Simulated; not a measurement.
# B2O6Li2Cd2, r2SCAN: a self-consistent calculation at fixed positions

Program: an electronic-structure code (development build), plane waves with its own PAW datasets. The cell is disordered. It was generated, and needn't be a real material.

## Input

Lengths are in Å, energies in eV and positions fractional. Keys for the starting density, mixing and convergence are left out.

```yaml
crystal:
  lattice:
    - [5.190785, 0.77318, -0.388362]
    - [1.320149, 4.958036, -0.078009]
    - [-1.040676, -0.656844, 5.565013]
  atoms:
    - { symbol: B, position: [0.307097, 0.540954, 0.143824] }
    - { symbol: B, position: [0.691144, 0.068531, 0.61577] }
    - { symbol: O, position: [0.56588, 0.417976, 0.925361] }
    - { symbol: O, position: [0.725341, 0.238137, 0.209247] }
    - { symbol: O, position: [0.351705, 0.671756, 0.662644] }
    - { symbol: O, position: [0.987965, 0.904032, 0.116072] }
    - { symbol: Li, position: [0.213241, 0.325005, 0.428803] }
    - { symbol: Li, position: [0.375717, 0.086349, 0.856896] }
    - { symbol: Cd, position: [0.849647, 0.543101, 0.748581] }
    - { symbol: Cd, position: [0.689516, 0.737934, 0.241619] }
    - { symbol: O, position: [0.269571, 0.862495, 0.392866] }
    - { symbol: O, position: [0.06347, 0.880635, 0.817852] }
kpoints:
  mp_grid: { grid: [4, 4, 4], shift: [0.0, 0.0, 0.0] }
magnetization:
  spin_polarized: false
scf:
  occupations: { method: gaussian, width: 0.1523 }
  lower_state_search: "off"
hamiltonian:
  pseudopotentials: { kind: paw }
  xc: r2scan
basis:
  ecutwfc: 500
```

## Result

- Free energy: -20647.6801 eV per cell, -1720.6400 eV per atom (its zero depends on the PAW datasets)
- Energy extrapolated to zero smearing: -20647.6552 eV per cell
- Valence electrons: 88
- k-points at the start of the run: 36
- Spin: not polarised

Electrons near each atom are the smooth valence density's integral over a sphere (radii in Å: B 1.15, O 0.95, Li 1.40, Cd 1.40). The spheres may overlap, only waves up to 11 Å⁻¹ are summed, and the values aren't ionic charges.

| Atom | Electrons |
|---|---|
| B 1 | 2.30 |
| B 2 | 2.21 |
| O 3 | 5.49 |
| O 4 | 5.42 |
| O 5 | 5.43 |
| O 6 | 5.45 |
| Li 7 | 2.76 |
| Li 8 | 2.79 |
| Cd 9 | 18.72 |
| Cd 10 | 18.73 |
| O 11 | 5.45 |
| O 12 | 5.46 |

Long-wave Fourier components of the smooth valence density, as its integral over the cell times exp(-iG·r), in electrons:

| h k l | d, Å | Re | Im |
|---|---|---|---|
| 0 0 1 | 5.474 | 5.11 | 0.38 |
| 1 0 0 | 4.710 | 1.69 | 21.3 |
| 0 1 0 | 4.697 | -11.6 | 24.7 |
| 1 1 0 | 4.188 | -2.61 | -11.4 |
| 1 0 -1 | 4.040 | -4.10 | -3.24 |
| 1 1 -1 | 3.853 | 2.52 | 3.82 |
| 0 1 -1 | 3.704 | -6.24 | 12.4 |
| 0 1 1 | 3.439 | 4.74 | -17.3 |
| 1 0 1 | 3.233 | 7.55 | 17.2 |
| 1 1 1 | 2.969 | 7.66 | 6.57 |
| 1 -1 0 | 2.842 | 6.42 | -15.2 |
| 0 0 2 | 2.737 | -28.8 | 0.29 |
| 1 0 -2 | 2.634 | -11.6 | -20.4 |
| 1 1 -2 | 2.631 | 10.3 | 13.5 |

This state isn't known to be the ground state.
